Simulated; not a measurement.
# Mn2Ni4O8, PBE +U: a self-consistent calculation at fixed positions

Program: an electronic-structure code (development build), plane waves with its own PAW datasets. The cell is a known structure type with other elements put in, at an estimated volume. It was generated, and needn't be a real material.

## Input

Lengths are in Å, energies in eV and positions fractional. Keys for the starting density, mixing and convergence are left out.

```yaml
crystal:
  lattice:
    - [0.0, 4.26099047, 4.26099047]
    - [4.26099047, 0.0, 4.26099047]
    - [4.26099047, 4.26099047, 0.0]
  atoms:
    - { symbol: Mn, position: [0.0, 0.0, 0.0], spin: 4.5 }
    - { symbol: Mn, position: [0.25, 0.25, 0.25], spin: 4.5 }
    - { symbol: Ni, position: [0.625, 0.625, 0.625], spin: 2.0 }
    - { symbol: Ni, position: [0.125, 0.625, 0.625], spin: -2.0 }
    - { symbol: Ni, position: [0.625, 0.625, 0.125], spin: -2.0 }
    - { symbol: Ni, position: [0.625, 0.125, 0.625], spin: -2.0 }
    - { symbol: O, position: [0.375, 0.375, 0.375] }
    - { symbol: O, position: [0.375, 0.875, 0.875] }
    - { symbol: O, position: [0.375, 0.375, 0.875] }
    - { symbol: O, position: [0.875, 0.375, 0.875] }
    - { symbol: O, position: [0.875, 0.375, 0.375] }
    - { symbol: O, position: [0.875, 0.875, 0.875] }
    - { symbol: O, position: [0.375, 0.875, 0.375] }
    - { symbol: O, position: [0.875, 0.875, 0.375] }
kpoints:
  mp_grid: { grid: [4, 4, 4], shift: [0.0, 0.0, 0.0] }
magnetization:
  spin_polarized: true
scf:
  occupations: { method: fermi_dirac, width: 0.0266 }
hamiltonian:
  pseudopotentials: { kind: paw }
  xc: pbe
  hubbard:
    projectors: all-electron-ortho-atomic
    sites:
      - { species: Mn, l: d, u_eff: 1.18 }
      - { species: Ni, l: d, u_eff: 4.8 }
basis:
  ecutwfc: 420
```

## Result

- Free energy: -35683.9189 eV per cell, -2548.8513 eV per atom (its zero depends on the PAW datasets)
- Energy extrapolated to zero smearing: -35683.9108 eV per cell
- Valence electrons: 150
- k-points at the start of the run: 13
- Spin: collinear
- Total spin moment of the cell: about 2.0 μB

Electrons near each atom are the smooth valence density's integral over a sphere (radii in Å: Mn 1.40, Ni 1.38, O 0.95). The spheres may overlap, only waves up to 11 Å⁻¹ are summed, and the values aren't ionic charges. The spin moments are the program's own, from other spheres that don't overlap.

| Atom | Electrons | Spin moment, μB |
|---|---|---|
| Mn 1 | 15.40 | 2.48 |
| Mn 2 | 15.40 | 2.48 |
| Ni 3 | 17.29 | 1.65 |
| Ni 4 | 17.33 | -1.64 |
| Ni 5 | 17.33 | -1.64 |
| Ni 6 | 17.33 | -1.64 |
| O 7 | 5.65 | -0.08 |
| O 8 | 5.64 | -0.07 |
| O 9 | 5.64 | -0.07 |
| O 10 | 5.64 | -0.07 |
| O 11 | 5.64 | -0.07 |
| O 12 | 5.65 | -0.08 |
| O 13 | 5.64 | -0.07 |
| O 14 | 5.64 | -0.07 |

Long-wave Fourier components of the smooth valence density, as its integral over the cell times exp(-iG·r), in electrons:

| h k l | d, Å | Re | Im |
|---|---|---|---|
| 0 0 1 | 4.920 | -9.75 | 9.75 |
| 0 1 0 | 4.920 | -9.75 | 9.75 |
| 1 0 0 | 4.920 | -9.75 | 9.75 |
| 1 1 1 | 4.920 | -9.79 | -9.79 |
| 0 1 1 | 4.261 | 0.00 | 0.05 |
| 1 0 1 | 4.261 | 0.00 | 0.05 |
| 1 1 0 | 4.261 | 0.00 | 0.05 |
| 0 1 -1 | 3.013 | 20.3 | 0.00 |
| 1 0 -1 | 3.013 | 20.3 | 0.00 |
| 1 1 2 | 3.013 | 20.3 | 0.00 |
| 1 2 1 | 3.013 | 20.3 | 0.00 |
| 1 -1 0 | 3.013 | 20.3 | 0.00 |
| 2 1 1 | 3.013 | 20.3 | 0.00 |
| 0 1 2 | 2.570 | 26.8 | 26.8 |

This state isn't known to be the ground state.
